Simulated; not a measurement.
# CsI3SnSb2Li2Ag2, r2SCAN: a self-consistent calculation at fixed positions

Program: an electronic-structure code (development build), plane waves with its own PAW datasets. The cell is a stack of two films. It was generated, and needn't be a real material.

## Input

Lengths are in Å, energies in eV and positions fractional. Keys for the starting density, mixing and convergence are left out.

```yaml
crystal:
  lattice:
    - [6.818519, 0.101992, 0.042217]
    - [-0.10231, -6.916397, 0.00103]
    - [0.051596, -0.001255, 8.401993]
  atoms:
    - { symbol: Cs, position: [0.537959, 0.075694, 0.459169] }
    - { symbol: I, position: [0.052413, 0.581859, 0.469364] }
    - { symbol: I, position: [0.040469, 0.084603, 0.148363] }
    - { symbol: I, position: [0.536634, 0.576547, 0.154223] }
    - { symbol: Sn, position: [0.048167, 0.592898, 0.158057] }
    - { symbol: Sb, position: [0.750147, 0.950279, 0.828676] }
    - { symbol: Sb, position: [0.078503, 0.459753, 0.841751] }
    - { symbol: Li, position: [0.418349, 0.198269, 0.829965] }
    - { symbol: Li, position: [0.404797, 0.694993, 0.825853] }
    - { symbol: Ag, position: [0.760836, 0.435259, 0.837241] }
    - { symbol: Ag, position: [0.076696, 0.94298, 0.833976] }
kpoints:
  mp_grid: { grid: [3, 3, 2], shift: [0.5, 0.5, 0.5] }
magnetization:
  spin_polarized: false
scf:
  occupations: { method: methfessel_paxton, width: 0.1451 }
  lower_state_search: "off"
hamiltonian:
  pseudopotentials: { kind: paw }
  xc: r2scan
total_charge: -1
basis:
  ecutwfc: 500
```

## Result

- Free energy: -62917.2204 eV per cell, -5719.7473 eV per atom (its zero depends on the PAW datasets)
- Energy extrapolated to zero smearing: -62917.2174 eV per cell
- Valence electrons: 149
- k-points at the start of the run: 9
- Spin: not polarised

Electrons near each atom are the smooth valence density's integral over a sphere (radii in Å: Cs 1.40, I 1.40, Sn 1.40, Sb 1.40, Li 1.40, Ag 1.40). The spheres may overlap, only waves up to 11 Å⁻¹ are summed, and the values aren't ionic charges.

| Atom | Electrons |
|---|---|
| Cs 1 | 6.69 |
| I 2 | 15.17 |
| I 3 | 15.12 |
| I 4 | 15.10 |
| Sn 5 | 12.19 |
| Sb 6 | 13.36 |
| Sb 7 | 13.47 |
| Li 8 | 2.53 |
| Li 9 | 2.59 |
| Ag 10 | 18.36 |
| Ag 11 | 18.34 |

Long-wave Fourier components of the smooth valence density, as its integral over the cell times exp(-iG·r), in electrons:

| h k l | d, Å | Re | Im |
|---|---|---|---|
| 0 0 1 | 8.402 | 37.7 | 18.2 |
| 0 1 0 | 6.914 | -17.5 | 10.4 |
| 1 0 0 | 6.816 | 43.2 | 6.45 |
| 0 1 1 | 5.340 | 6.13 | 8.56 |
| 0 1 -1 | 5.337 | -4.42 | -12.0 |
| 1 0 1 | 5.325 | -4.17 | 16.6 |
| 1 0 -1 | 5.261 | 25.5 | -2.14 |
| 1 -1 0 | 4.928 | -4.83 | -6.36 |
| 1 1 0 | 4.783 | 5.94 | 1.08 |
| 1 -1 1 | 4.266 | 32.4 | -7.36 |
| 1 -1 -1 | 4.235 | 16.6 | 11.7 |
| 0 0 2 | 4.201 | -24.1 | 23.6 |
| 1 1 1 | 4.173 | 19.0 | -21.7 |
| 1 1 -1 | 4.141 | 24.5 | -17.9 |

This state isn't known to be the ground state.
